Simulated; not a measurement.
# Cr3Al9, PBE: a self-consistent calculation at fixed positions

Program: an electronic-structure code (development build), plane waves with its own PAW datasets. The cell is a known structure type with other elements put in, then strained and with its atoms displaced. It was generated, and needn't be a real material.

## Input

Lengths are in Å, energies in eV and positions fractional. Keys for the starting density, mixing and convergence are left out.

```yaml
crystal:
  lattice:
    - [5.548052, 0.09271, -0.096428]
    - [-2.693736, 4.985981, -0.008844]
    - [-0.163531, -3.430049, 6.661611]
  atoms:
    - { symbol: Cr, position: [0.001465, 0.987791, 0.009748] }
    - { symbol: Al, position: [0.486175, 0.985718, 0.983702] }
    - { symbol: Al, position: [0.01149, 0.517564, 0.001177] }
    - { symbol: Al, position: [0.499784, 0.495071, 0.006894] }
    - { symbol: Cr, position: [0.224002, 0.398974, 0.65474] }
    - { symbol: Cr, position: [0.818325, 0.581468, 0.388999] }
    - { symbol: Al, position: [0.266831, 0.583358, 0.316628] }
    - { symbol: Al, position: [0.733285, 0.039466, 0.32931] }
    - { symbol: Al, position: [0.340637, 0.066292, 0.337208] }
    - { symbol: Al, position: [0.30639, 0.955348, 0.657317] }
    - { symbol: Al, position: [0.690312, 0.428232, 0.67596] }
    - { symbol: Al, position: [0.722455, 0.015354, 0.696021] }
kpoints:
  mp_grid: { grid: [4, 4, 3], shift: [0.5, 0.5, 0.5] }
magnetization:
  spin_polarized: false
scf:
  occupations: { method: fermi_dirac }
  lower_state_search: "off"
hamiltonian:
  pseudopotentials: { kind: paw }
  xc: pbe
basis:
  ecutwfc: 420
```

## Result

- Free energy: -14965.9011 eV per cell, -1247.1584 eV per atom (its zero depends on the PAW datasets)
- Energy extrapolated to zero smearing: -14965.6423 eV per cell
- Valence electrons: 69
- k-points at the start of the run: 24
- Spin: not polarised

Electrons near each atom are the smooth valence density's integral over a sphere (radii in Å: Cr 1.40, Al 1.40). The spheres may overlap, only waves up to 11 Å⁻¹ are summed, and the values aren't ionic charges.

| Atom | Electrons |
|---|---|
| Cr 1 | 13.22 |
| Al 2 | 2.29 |
| Al 3 | 2.34 |
| Al 4 | 2.23 |
| Cr 5 | 13.26 |
| Cr 6 | 13.23 |
| Al 7 | 2.40 |
| Al 8 | 2.39 |
| Al 9 | 2.51 |
| Al 10 | 2.64 |
| Al 11 | 2.51 |
| Al 12 | 2.54 |

Long-wave Fourier components of the smooth valence density, as its integral over the cell times exp(-iG·r), in electrons:

| h k l | d, Å | Re | Im |
|---|---|---|---|
| 0 0 1 | 6.620 | -3.72 | 1.76 |
| 0 1 -1 | 4.901 | 11.8 | 2.63 |
| 1 0 0 | 4.733 | 14.3 | -1.08 |
| 1 -1 0 | 4.677 | 13.4 | -2.37 |
| 1 0 -1 | 4.483 | -7.03 | 0.81 |
| 0 1 0 | 4.448 | -6.16 | -0.68 |
| 1 -1 1 | 4.284 | -6.10 | 5.11 |
| 0 1 -2 | 3.572 | 20.6 | 6.33 |
| 1 -1 -1 | 3.480 | 19.8 | -0.53 |
| 1 0 1 | 3.427 | 18.7 | -3.78 |
| 0 0 2 | 3.310 | 7.62 | -0.54 |
| 1 0 -2 | 3.154 | 26.7 | 3.27 |
| 0 1 1 | 3.084 | 26.9 | -0.84 |
| 1 -1 2 | 3.030 | 24.1 | -10.5 |

This state isn't known to be the ground state.
